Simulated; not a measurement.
# MgPbLi2, PBEsol: a self-consistent calculation at fixed positions

Program: an electronic-structure code (development build), plane waves with its own PAW datasets. The cell is a known structure type with other elements put in, then strained and with its atoms displaced. It was generated, and needn't be a real material.

## Input

Lengths are in Å, energies in eV and positions fractional. Keys for the starting density, mixing and convergence are left out.

```yaml
crystal:
  lattice:
    - [0.067661, 3.47691, 3.405015]
    - [3.379771, 0.114632, 3.358045]
    - [3.475737, 3.525907, 0.018665]
  atoms:
    - { symbol: Mg, position: [0.041025, 0.963326, 0.985467] }
    - { symbol: Pb, position: [0.578738, 0.422594, 0.474298] }
    - { symbol: Li, position: [0.273667, 0.213614, 0.233667] }
    - { symbol: Li, position: [0.75282, 0.778016, 0.685919] }
kpoints:
  mp_grid: { grid: [5, 5, 5], shift: [0.5, 0.5, 0.0] }
magnetization:
  spin_polarized: false
scf:
  occupations: { method: fermi_dirac }
  lower_state_search: "off"
hamiltonian:
  pseudopotentials: { kind: paw }
  xc: pbesol
basis:
  ecutwfc: 420
```

## Result

- Free energy: -14073.8290 eV per cell, -3518.4572 eV per atom (its zero depends on the PAW datasets)
- Energy extrapolated to zero smearing: -14073.8060 eV per cell
- Valence electrons: 30
- k-points at the start of the run: 63
- Spin: not polarised

Electrons near each atom are the smooth valence density's integral over a sphere (radii in Å: Mg 1.40, Pb 1.40, Li 1.40). The spheres may overlap, only waves up to 11 Å⁻¹ are summed, and the values aren't ionic charges.

| Atom | Electrons |
|---|---|
| Mg 1 | 8.82 |
| Pb 2 | 12.15 |
| Li 3 | 2.73 |
| Li 4 | 2.83 |

Long-wave Fourier components of the smooth valence density, as the integral over the cell of the density times exp(-iG·r), in electrons:

| h k l | d, Å | Re | Im |
|---|---|---|---|
| 1 1 1 | 4.005 | -1.59 | -0.96 |
| 0 0 1 | 3.976 | -2.26 | -1.00 |
| 1 0 0 | 3.902 | -1.04 | 2.52 |
| 0 1 0 | 3.831 | 0.20 | -2.56 |
| 1 0 1 | 3.441 | 11.6 | -4.72 |
| 0 1 1 | 3.391 | 9.98 | 6.36 |
| 1 1 0 | 3.372 | 11.9 | -0.05 |
| 1 1 2 | 2.475 | 14.9 | 4.22 |
| 2 1 1 | 2.432 | 14.9 | -2.78 |
| 1 0 -1 | 2.402 | 13.5 | -6.66 |
| 0 1 -1 | 2.385 | 14.5 | 1.98 |
| 1 2 1 | 2.380 | 13.6 | 5.83 |
| 1 -1 0 | 2.359 | 11.7 | -7.84 |
| 2 1 2 | 2.106 | 0.73 | -0.02 |

This state isn't known to be the ground state.
